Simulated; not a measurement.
# CaCuO6Te2Tb4, PBE: a self-consistent calculation at fixed positions

Program: an electronic-structure code (development build), plane waves with its own PAW datasets. The cell is a stack of two films. It was generated, and needn't be a real material.

## Input

Lengths are in Å, energies in eV and positions fractional. Keys for the starting density, mixing and convergence are left out.

```yaml
crystal:
  lattice:
    - [3.719794, 0.097696, -0.003863]
    - [0.089143, 3.503314, 0.024556]
    - [-0.017754, 0.123697, 17.625021]
  atoms:
    - { symbol: Ca, position: [0.716667, 0.562387, 0.04629] }
    - { symbol: Cu, position: [0.225384, 0.076913, 0.145968] }
    - { symbol: O, position: [0.722687, 0.057882, 0.143742] }
    - { symbol: O, position: [0.19962, 0.065262, 0.049447] }
    - { symbol: Te, position: [0.348237, 0.132141, 0.428948] }
    - { symbol: Te, position: [0.835598, 0.63293, 0.812196] }
    - { symbol: O, position: [0.347059, 0.62618, 0.239248] }
    - { symbol: O, position: [0.850851, 0.139898, 0.620673] }
    - { symbol: O, position: [0.856991, 0.126075, 0.236417] }
    - { symbol: O, position: [0.34893, 0.638814, 0.622061] }
    - { symbol: Tb, position: [0.841373, 0.623813, 0.551845] }
    - { symbol: Tb, position: [0.352238, 0.137333, 0.937204] }
    - { symbol: Tb, position: [0.852982, 0.633472, 0.305352] }
    - { symbol: Tb, position: [0.36537, 0.136835, 0.687695] }
kpoints:
  mp_grid: { grid: [5, 5, 1], shift: [0.0, 0.5, 0.0] }
magnetization:
  spin_polarized: false
scf:
  occupations: { method: fermi_dirac }
  lower_state_search: "off"
hamiltonian:
  pseudopotentials: { kind: paw }
  xc: pbe
basis:
  ecutwfc: 420
```

## Result

- Free energy: -65569.0903 eV per cell, -4683.5065 eV per atom (its zero depends on the PAW datasets)
- Energy extrapolated to zero smearing: -65567.6625 eV per cell
- Valence electrons: 173
- k-points at the start of the run: 13
- Spin: not polarised

Electrons near each atom are the smooth valence density's integral over a sphere (radii in Å: Ca 1.40, Cu 1.40, O 0.95, Te 1.40, Tb 1.40). The spheres may overlap, only waves up to 11 Å⁻¹ are summed, and the values aren't ionic charges.

| Atom | Electrons |
|---|---|
| Ca 1 | 8.66 |
| Cu 2 | 19.81 |
| O 3 | 5.65 |
| O 4 | 5.81 |
| Te 5 | 14.17 |
| Te 6 | 14.16 |
| O 7 | 5.58 |
| O 8 | 5.81 |
| O 9 | 5.62 |
| O 10 | 5.81 |
| Tb 11 | 17.21 |
| Tb 12 | 17.16 |
| Tb 13 | 17.21 |
| Tb 14 | 17.29 |

Long-wave Fourier components of the smooth valence density, as its integral over the cell times exp(-iG·r), in electrons:

| h k l | d, Å | Re | Im |
|---|---|---|---|
| 0 0 1 | 17.624 | 0.33 | -7.31 |
| 0 0 2 | 8.812 | -5.63 | -22.4 |
| 0 0 3 | 5.875 | 2.60 | 11.5 |
| 0 0 4 | 4.406 | -10.9 | 1.68 |
| 1 0 0 | 3.716 | -0.42 | -7.65 |
| 1 0 -1 | 3.638 | -3.43 | -3.33 |
| 1 0 1 | 3.634 | -5.80 | -23.3 |
| 0 0 5 | 3.525 | -3.53 | 3.41 |
| 0 1 0 | 3.499 | 15.6 | -9.23 |
| 0 1 1 | 3.442 | 18.1 | -19.4 |
| 1 0 -2 | 3.427 | 0.65 | -5.41 |
| 0 1 -1 | 3.423 | 15.2 | -4.58 |
| 1 0 2 | 3.421 | -16.2 | -8.38 |
| 0 1 2 | 3.268 | -5.34 | -23.7 |

This state isn't known to be the ground state.
